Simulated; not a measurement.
# Se2CrKPBO4, PBE: a self-consistent calculation at fixed positions

Program: an electronic-structure code (development build), plane waves with its own PAW datasets. The cell is a stack of two films. It was generated, and needn't be a real material.

## Input

Lengths are in Å, energies in eV and positions fractional. Keys for the starting density, mixing and convergence are left out.

```yaml
crystal:
  lattice:
    - [4.011637, -8.0e-06, 1.7e-05]
    - [-2.005825, 3.579161, 3.2e-05]
    - [4.5e-05, 0.000117, 10.433147]
  atoms:
    - { symbol: Se, position: [0.71402, 0.149568, 0.497769] }
    - { symbol: Se, position: [0.039799, 0.8133, 0.282077] }
    - { symbol: Cr, position: [0.373434, 0.48632, 0.388887] }
    - { symbol: K, position: [0.709545, 0.152142, 0.095142] }
    - { symbol: P, position: [0.388564, 0.483397, 0.770154] }
    - { symbol: B, position: [0.075343, 0.834321, 0.670823] }
    - { symbol: O, position: [0.517492, 0.448288, 0.927361] }
    - { symbol: O, position: [0.701502, 0.586016, 0.659484] }
    - { symbol: O, position: [0.080226, 0.145733, 0.715512] }
    - { symbol: O, position: [0.260237, 0.74823, 0.767043] }
kpoints:
  mp_grid: { grid: [5, 5, 2], shift: [0.0, 0.5, 0.5] }
magnetization:
  spin_polarized: false
scf:
  occupations: { method: fermi_dirac }
  lower_state_search: "off"
hamiltonian:
  pseudopotentials: { kind: paw }
  xc: pbe
basis:
  ecutwfc: 420
```

## Result

- Free energy: -19034.2783 eV per cell, -1903.4278 eV per atom (its zero depends on the PAW datasets)
- Energy extrapolated to zero smearing: -19034.1401 eV per cell
- Valence electrons: 87
- k-points at the start of the run: 25
- Spin: not polarised

Electrons near each atom are the smooth valence density's integral over a sphere (radii in Å: Se 1.40, Cr 1.40, K 1.40, P 1.39, B 1.15, O 0.95). The spheres may overlap, only waves up to 11 Å⁻¹ are summed, and the values aren't ionic charges.

| Atom | Electrons |
|---|---|
| Se 1 | 15.02 |
| Se 2 | 15.08 |
| Cr 3 | 13.17 |
| K 4 | 7.91 |
| P 5 | 9.85 |
| B 6 | 5.48 |
| O 7 | 5.62 |
| O 8 | 6.10 |
| O 9 | 6.25 |
| O 10 | 6.24 |

Long-wave Fourier components of the smooth valence density, as its integral over the cell times exp(-iG·r), in electrons:

| h k l | d, Å | Re | Im |
|---|---|---|---|
| 0 0 1 | 10.433 | -21.0 | -2.81 |
| 0 0 2 | 5.217 | -7.68 | 8.50 |
| 0 1 0 | 3.579 | -2.46 | -1.21 |
| 1 -1 0 | 3.500 | 2.66 | -1.71 |
| 1 0 0 | 3.500 | -2.44 | 2.89 |
| 0 0 3 | 3.478 | 6.56 | -9.97 |
| 0 1 1 | 3.385 | 3.46 | -1.69 |
| 0 1 -1 | 3.385 | -4.67 | 6.09 |
| 1 0 1 | 3.318 | -0.16 | -8.32 |
| 1 -1 -1 | 3.318 | 5.42 | -7.91 |
| 1 -1 1 | 3.318 | -3.46 | -2.81 |
| 1 0 -1 | 3.318 | -1.03 | 2.97 |
| 0 1 2 | 2.951 | -5.31 | -34.6 |
| 0 1 -2 | 2.951 | 4.77 | -11.0 |

This state isn't known to be the ground state.
